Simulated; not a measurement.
# RbHgF3, PBE: a self-consistent calculation at fixed positions

Program: an electronic-structure code (development build), plane waves with its own PAW datasets. The cell matches entry 1527534 of the Crystallography Open Database, at 0.972 times its volume per atom.

## Input

Lengths are in Å, energies in eV and positions fractional. Keys for the starting density, mixing and convergence are left out.

```yaml
crystal:
  lattice:
    - [4.427354, 0.0, 0.0]
    - [0.0, 4.427354, 0.0]
    - [0.0, 0.0, 4.427354]
  atoms:
    - { symbol: Rb, position: [0.0, 0.0, 0.0] }
    - { symbol: Hg, position: [0.5, 0.5, 0.5] }
    - { symbol: F, position: [0.0, 0.5, 0.5] }
    - { symbol: F, position: [0.5, 0.0, 0.5] }
    - { symbol: F, position: [0.5, 0.5, 0.0] }
kpoints:
  mp_grid: { grid: [4, 4, 4], shift: [0.0, 0.0, 0.0] }
magnetization:
  spin_polarized: false
scf:
  occupations: { method: gaussian, width: 0.0162 }
  lower_state_search: "off"
hamiltonian:
  pseudopotentials: { kind: paw }
  xc: pbe
basis:
  ecutwfc: 420
```

## Result

- Free energy: -19507.0888 eV per cell, -3901.4178 eV per atom (its zero depends on the PAW datasets)
- Energy extrapolated to zero smearing: -19507.0888 eV per cell
- Valence electrons: 50
- k-points at the start of the run: 10
- Spin: not polarised

Electrons near each atom are the smooth valence density's integral over a sphere (radii in Å: Rb 1.40, Hg 1.40, F 0.96). The spheres may overlap, only waves up to 11 Å⁻¹ are summed, and the values aren't ionic charges.

| Atom | Electrons |
|---|---|
| Rb 1 | 7.45 |
| Hg 2 | 18.57 |
| F 3 | 6.69 |
| F 4 | 6.69 |
| F 5 | 6.69 |

Long-wave Fourier components of the smooth valence density, as its integral over the cell times exp(-iG·r), in electrons:

| h k l | d, Å | Re | Im |
|---|---|---|---|
| 0 0 1 | 4.427 | -16.1 | 0.00 |
| 0 1 0 | 4.427 | -16.1 | 0.00 |
| 1 0 0 | 4.427 | -16.1 | 0.00 |
| 0 1 1 | 3.131 | 11.7 | 0.00 |
| 0 1 -1 | 3.131 | 11.7 | 0.00 |
| 1 0 1 | 3.131 | 11.7 | 0.00 |
| 1 0 -1 | 3.131 | 11.7 | 0.00 |
| 1 1 0 | 3.131 | 11.7 | 0.00 |
| 1 -1 0 | 3.131 | 11.7 | 0.00 |
| 1 1 1 | 2.556 | 7.40 | 0.00 |
| 1 1 -1 | 2.556 | 7.40 | 0.00 |
| 1 -1 1 | 2.556 | 7.40 | 0.00 |
| 1 -1 -1 | 2.556 | 7.40 | 0.00 |
| 0 0 2 | 2.214 | 24.8 | 0.00 |

This state isn't known to be the ground state.
